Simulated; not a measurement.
# Ir2BaIn9, PBE: a self-consistent calculation at fixed positions

Program: an electronic-structure code (development build), plane waves with its own PAW datasets. The cell matches entry 4344068 of the Crystallography Open Database, at 1.029 times its volume per atom.

## Input

Lengths are in Å, energies in eV and positions fractional. Keys for the starting density, mixing and convergence are left out.

```yaml
crystal:
  lattice:
    - [4.470172, 7.742564, 0.0]
    - [-4.470172, 7.742564, 0.0]
    - [0.0, 0.0, 4.310848]
  atoms:
    - { symbol: Ir, position: [0.6667, 0.6666, 0.0] }
    - { symbol: Ir, position: [0.3334, 0.3333, 0.0] }
    - { symbol: Ba, position: [0.0, 0.0, 0.0] }
    - { symbol: In, position: [0.41409, 0.79296, 0.5] }
    - { symbol: In, position: [0.20704, 0.20705, 0.5] }
    - { symbol: In, position: [0.79295, 0.41409, 0.5] }
    - { symbol: In, position: [0.58591, 0.20704, 0.5] }
    - { symbol: In, position: [0.79296, 0.79295, 0.5] }
    - { symbol: In, position: [0.20705, 0.58591, 0.5] }
    - { symbol: In, position: [0.0, 0.5, 0.0] }
    - { symbol: In, position: [0.5, 0.5, 0.0] }
    - { symbol: In, position: [0.5, 0.0, 0.0] }
kpoints:
  mp_grid: { grid: [3, 3, 4], shift: [0.0, 0.0, 0.5] }
magnetization:
  spin_polarized: false
scf:
  occupations: { method: fermi_dirac }
  lower_state_search: "off"
hamiltonian:
  pseudopotentials: { kind: paw }
  xc: pbe
basis:
  ecutwfc: 420
```

## Result

- Free energy: -80203.8422 eV per cell, -6683.6535 eV per atom (its zero depends on the PAW datasets)
- Energy extrapolated to zero smearing: -80203.7666 eV per cell
- Valence electrons: 161
- k-points at the start of the run: 8
- Spin: not polarised

Electrons near each atom are the smooth valence density's integral over a sphere (radii in Å: Ir 1.40, Ba 1.40, In 1.40). The spheres may overlap, only waves up to 11 Å⁻¹ are summed, and the values aren't ionic charges.

| Atom | Electrons |
|---|---|
| Ir 1 | 16.07 |
| Ir 2 | 16.07 |
| Ba 3 | 7.33 |
| In 4 | 11.46 |
| In 5 | 11.46 |
| In 6 | 11.46 |
| In 7 | 11.46 |
| In 8 | 11.46 |
| In 9 | 11.46 |
| In 10 | 11.64 |
| In 11 | 11.64 |
| In 12 | 11.64 |

Long-wave Fourier components of the smooth valence density, as its integral over the cell times exp(-iG·r), in electrons:

| h k l | d, Å | Re | Im |
|---|---|---|---|
| 0 1 0 | 7.743 | -26.9 | 0.00 |
| 1 0 0 | 7.743 | -26.9 | 0.00 |
| 1 1 0 | 7.743 | -26.9 | 0.00 |
| 1 -1 0 | 4.470 | 13.6 | -0.02 |
| 1 2 0 | 4.470 | 13.6 | 0.01 |
| 2 1 0 | 4.470 | 13.6 | -0.01 |
| 0 0 1 | 4.311 | 2.30 | 0.00 |
| 0 2 0 | 3.871 | -2.81 | -0.01 |
| 2 0 0 | 3.871 | -2.81 | 0.01 |
| 2 2 0 | 3.871 | -2.83 | 0.00 |
| 0 1 1 | 3.766 | -10.6 | 0.00 |
| 0 1 -1 | 3.766 | -10.6 | 0.00 |
| 1 0 1 | 3.766 | -10.6 | 0.00 |
| 1 0 -1 | 3.766 | -10.6 | 0.00 |

This state isn't known to be the ground state.
